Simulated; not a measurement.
# Zn13Fe, a composed functional: a self-consistent calculation at fixed positions

Program: an electronic-structure code (development build), plane waves with its own PAW datasets. The cell is a known structure type with other elements put in, at an estimated volume. It was generated, and needn't be a real material.

## Input

Lengths are in Å, energies in eV and positions fractional. Keys for the starting density, mixing and convergence are left out.

```yaml
crystal:
  lattice:
    - [3.67176271, 3.7754092, 4.00668366]
    - [3.67176271, -3.7754092, 4.00668366]
    - [2.99520541, 0.0, -4.00668366]
  atoms:
    - { symbol: Zn, position: [0.3755, 0.7805, 0.322] }
    - { symbol: Zn, position: [0.2195, 0.6245, 0.678] }
    - { symbol: Zn, position: [0.6245, 0.2195, 0.678] }
    - { symbol: Zn, position: [0.7805, 0.3755, 0.322] }
    - { symbol: Fe, position: [0.0, 0.0, 0.5] }
    - { symbol: Zn, position: [0.353, 0.0, 0.8] }
    - { symbol: Zn, position: [0.0, 0.647, 0.2] }
    - { symbol: Zn, position: [0.647, 0.0, 0.2] }
    - { symbol: Zn, position: [0.0, 0.353, 0.8] }
    - { symbol: Zn, position: [0.219, 0.219, 0.361] }
    - { symbol: Zn, position: [0.781, 0.781, 0.639] }
    - { symbol: Zn, position: [0.611, 0.611, 0.93] }
    - { symbol: Zn, position: [0.389, 0.389, 0.07] }
    - { symbol: Zn, position: [0.0, 0.0, 0.0] }
kpoints:
  mp_grid: { grid: [3, 3, 4], shift: [0.5, 0.5, 0.5] }
magnetization:
  spin_polarized: false
scf:
  occupations: { method: cold, width: 0.0121 }
  lower_state_search: "off"
hamiltonian:
  pseudopotentials: { kind: paw }
  xc: { exchange: pbe, correlation: pbe }
basis:
  ecutwfc: 420
```

## Result

- Free energy: -47628.2035 eV per cell, -3402.0145 eV per atom (its zero depends on the PAW datasets)
- Energy extrapolated to zero smearing: -47628.2033 eV per cell
- Valence electrons: 172
- k-points at the start of the run: 12
- Spin: not polarised

Electrons near each atom are the smooth valence density's integral over a sphere (radii in Å: Zn 1.40, Fe 1.40). The spheres may overlap, only waves up to 11 Å⁻¹ are summed, and the values aren't ionic charges.

| Atom | Electrons |
|---|---|
| Zn 1 | 11.34 |
| Zn 2 | 11.34 |
| Zn 3 | 11.34 |
| Zn 4 | 11.34 |
| Fe 5 | 15.97 |
| Zn 6 | 11.44 |
| Zn 7 | 11.44 |
| Zn 8 | 11.44 |
| Zn 9 | 11.44 |
| Zn 10 | 11.36 |
| Zn 11 | 11.36 |
| Zn 12 | 11.48 |
| Zn 13 | 11.48 |
| Zn 14 | 11.50 |

Long-wave Fourier components of the smooth valence density, as its integral over the cell times exp(-iG·r), in electrons:

| h k l | d, Å | Re | Im |
|---|---|---|---|
| 0 1 0 | 6.165 | 10.5 | 0.00 |
| 1 0 0 | 6.165 | 10.5 | 0.00 |
| 1 1 0 | 5.340 | 7.13 | 0.00 |
| 0 0 1 | 4.915 | -3.60 | 0.00 |
| 0 1 -1 | 4.062 | -12.3 | 0.00 |
| 1 0 -1 | 4.062 | -12.3 | 0.00 |
| 1 1 -1 | 4.007 | -8.54 | 0.00 |
| 1 -1 0 | 3.775 | 6.14 | 0.00 |
| 0 1 1 | 3.657 | -12.5 | 0.00 |
| 1 0 1 | 3.657 | -12.5 | 0.00 |
| 1 1 1 | 3.322 | -2.49 | 0.00 |
| 1 2 0 | 3.220 | 3.46 | 0.00 |
| 2 1 0 | 3.220 | 3.46 | 0.00 |
| 0 2 0 | 3.083 | 4.11 | 0.00 |

This state isn't known to be the ground state.
